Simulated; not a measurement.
# Co2Ni4N6, r2SCAN: a self-consistent calculation at fixed positions

Program: an electronic-structure code (development build), plane waves with its own PAW datasets. The cell is a known structure type with other elements put in, at an estimated volume. It was generated, and needn't be a real material.

## Input

Lengths are in Å, energies in eV and positions fractional. Keys for the starting density, mixing and convergence are left out.

```yaml
crystal:
  lattice:
    - [9.18246024, 0.0, 0.0]
    - [0.0, 3.88447786, 0.0]
    - [0.0, 0.0, 3.12116776]
  atoms:
    - { symbol: Co, position: [0.25, 0.25, 0.3432] }
    - { symbol: Co, position: [0.75, 0.75, 0.6568] }
    - { symbol: Ni, position: [0.0843, 0.75, 0.8067] }
    - { symbol: Ni, position: [0.4157, 0.75, 0.8067] }
    - { symbol: Ni, position: [0.5843, 0.25, 0.1933] }
    - { symbol: Ni, position: [0.9157, 0.25, 0.1933] }
    - { symbol: "N", position: [0.25, 0.75, 0.437] }
    - { symbol: "N", position: [0.75, 0.25, 0.563] }
    - { symbol: "N", position: [0.09, 0.25, 0.866] }
    - { symbol: "N", position: [0.41, 0.25, 0.866] }
    - { symbol: "N", position: [0.59, 0.75, 0.134] }
    - { symbol: "N", position: [0.91, 0.75, 0.134] }
kpoints:
  mp_grid: { grid: [2, 5, 6], shift: [0.5, 0.0, 0.0] }
magnetization:
  spin_polarized: false
scf:
  occupations: { method: fermi_dirac }
  lower_state_search: "off"
hamiltonian:
  pseudopotentials: { kind: paw }
  xc: r2scan
basis:
  ecutwfc: 500
```

## Result

- Free energy: -35946.6659 eV per cell, -2995.5555 eV per atom (its zero depends on the PAW datasets)
- Energy extrapolated to zero smearing: -35946.4527 eV per cell
- Valence electrons: 136
- k-points at the start of the run: 12
- Spin: not polarised

Electrons near each atom are the smooth valence density's integral over a sphere (radii in Å: Co 1.39, Ni 1.38, N 1.02). The spheres may overlap, only waves up to 11 Å⁻¹ are summed, and the values aren't ionic charges.

| Atom | Electrons |
|---|---|
| Co 1 | 17.05 |
| Co 2 | 17.05 |
| Ni 3 | 18.33 |
| Ni 4 | 18.33 |
| Ni 5 | 18.33 |
| Ni 6 | 18.33 |
| N 7 | 4.87 |
| N 8 | 4.87 |
| N 9 | 4.87 |
| N 10 | 4.87 |
| N 11 | 4.87 |
| N 12 | 4.87 |

Long-wave Fourier components of the smooth valence density, as its integral over the cell times exp(-iG·r), in electrons:

| h k l | d, Å | Re | Im |
|---|---|---|---|
| 2 0 0 | 4.591 | 0.12 | 0.00 |
| 1 1 0 | 3.578 | 1.80 | 0.00 |
| 1 -1 0 | 3.578 | -1.80 | 0.00 |
| 0 0 1 | 3.121 | 8.00 | 0.00 |
| 1 0 1 | 2.955 | 7.44 | 0.00 |
| 1 0 -1 | 2.955 | -7.44 | 0.00 |
| 2 0 1 | 2.581 | 29.9 | 0.00 |
| 2 0 -1 | 2.581 | 29.9 | 0.00 |
| 0 1 1 | 2.433 | -53.5 | 0.00 |
| 0 1 -1 | 2.433 | 53.5 | 0.00 |
| 3 1 0 | 2.404 | 53.9 | 0.00 |
| 3 -1 0 | 2.404 | -53.9 | 0.00 |
| 1 1 1 | 2.352 | 11.7 | 0.00 |
| 1 1 -1 | 2.352 | 11.7 | 0.00 |

This state isn't known to be the ground state.
